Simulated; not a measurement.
# Pd10B4, r2SCAN: a self-consistent calculation at fixed positions

Program: an electronic-structure code (development build), plane waves with its own PAW datasets. The cell matches entry 1510808 of the Crystallography Open Database, at 1.030 times its volume per atom.

## Input

Lengths are in Å, energies in eV and positions fractional. Keys for the starting density, mixing and convergence are left out.

```yaml
crystal:
  lattice:
    - [0.0, 5.003346, 0.0]
    - [6.455376, -2.501673, 0.0]
    - [0.676244, 0.0, -5.483849]
  atoms:
    - { symbol: Pd, position: [0.5727, 0.0, 0.75] }
    - { symbol: Pd, position: [0.4273, 0.0, 0.25] }
    - { symbol: Pd, position: [0.7853, 0.4254, 0.6862] }
    - { symbol: Pd, position: [0.3599, 0.5746, 0.8138] }
    - { symbol: Pd, position: [0.2147, 0.5746, 0.3138] }
    - { symbol: Pd, position: [0.6401, 0.4254, 0.1862] }
    - { symbol: B, position: [0.417, 0.212, 0.923] }
    - { symbol: B, position: [0.205, 0.788, 0.577] }
    - { symbol: B, position: [0.583, 0.788, 0.077] }
    - { symbol: B, position: [0.795, 0.212, 0.423] }
    - { symbol: Pd, position: [0.191, 0.1916, 0.5787] }
    - { symbol: Pd, position: [0.9994, 0.8084, 0.9213] }
    - { symbol: Pd, position: [0.809, 0.8084, 0.4213] }
    - { symbol: Pd, position: [0.0006, 0.1916, 0.0787] }
kpoints:
  mp_grid: { grid: [4, 3, 4], shift: [0.0, 0.0, 0.0] }
magnetization:
  spin_polarized: false
scf:
  occupations: { method: cold, width: 0.202 }
  lower_state_search: "off"
hamiltonian:
  pseudopotentials: { kind: paw }
  xc: r2scan
basis:
  ecutwfc: 500
```

## Result

- Free energy: -70487.0943 eV per cell, -5034.7924 eV per atom (its zero depends on the PAW datasets)
- Energy extrapolated to zero smearing: -70487.0932 eV per cell
- Valence electrons: 192
- k-points at the start of the run: 26
- Spin: not polarised

Electrons near each atom are the smooth valence density's integral over a sphere (radii in Å: Pd 1.40, B 1.15). The spheres may overlap, only waves up to 11 Å⁻¹ are summed, and the values aren't ionic charges.

| Atom | Electrons |
|---|---|
| Pd 1 | 17.71 |
| Pd 2 | 17.71 |
| Pd 3 | 17.48 |
| Pd 4 | 17.48 |
| Pd 5 | 17.48 |
| Pd 6 | 17.48 |
| B 7 | 2.89 |
| B 8 | 2.89 |
| B 9 | 2.89 |
| B 10 | 2.89 |
| Pd 11 | 17.43 |
| Pd 12 | 17.43 |
| Pd 13 | 17.43 |
| Pd 14 | 17.43 |

Long-wave Fourier components of the smooth valence density, as its integral over the cell times exp(-iG·r), in electrons:

| h k l | d, Å | Re | Im |
|---|---|---|---|
| 0 1 0 | 6.407 | 0.13 | 0.00 |
| 1 0 0 | 4.661 | -0.98 | 0.00 |
| 1 -1 0 | 4.661 | -0.98 | 0.00 |
| 1 0 1 | 3.632 | -0.09 | 0.00 |
| 1 -1 -1 | 3.632 | 0.09 | 0.00 |
| 1 0 -1 | 3.476 | 5.30 | 0.00 |
| 1 -1 1 | 3.476 | -5.30 | 0.00 |
| 1 1 0 | 3.248 | -1.99 | 0.00 |
| 1 -2 0 | 3.248 | -1.99 | 0.00 |
| 0 2 0 | 3.203 | 11.8 | 0.00 |
| 1 1 1 | 2.917 | 22.4 | 0.00 |
| 1 -2 -1 | 2.917 | -22.4 | 0.00 |
| 0 0 2 | 2.742 | -25.3 | 0.00 |
| 1 1 -1 | 2.687 | 24.2 | 0.00 |

This state isn't known to be the ground state.
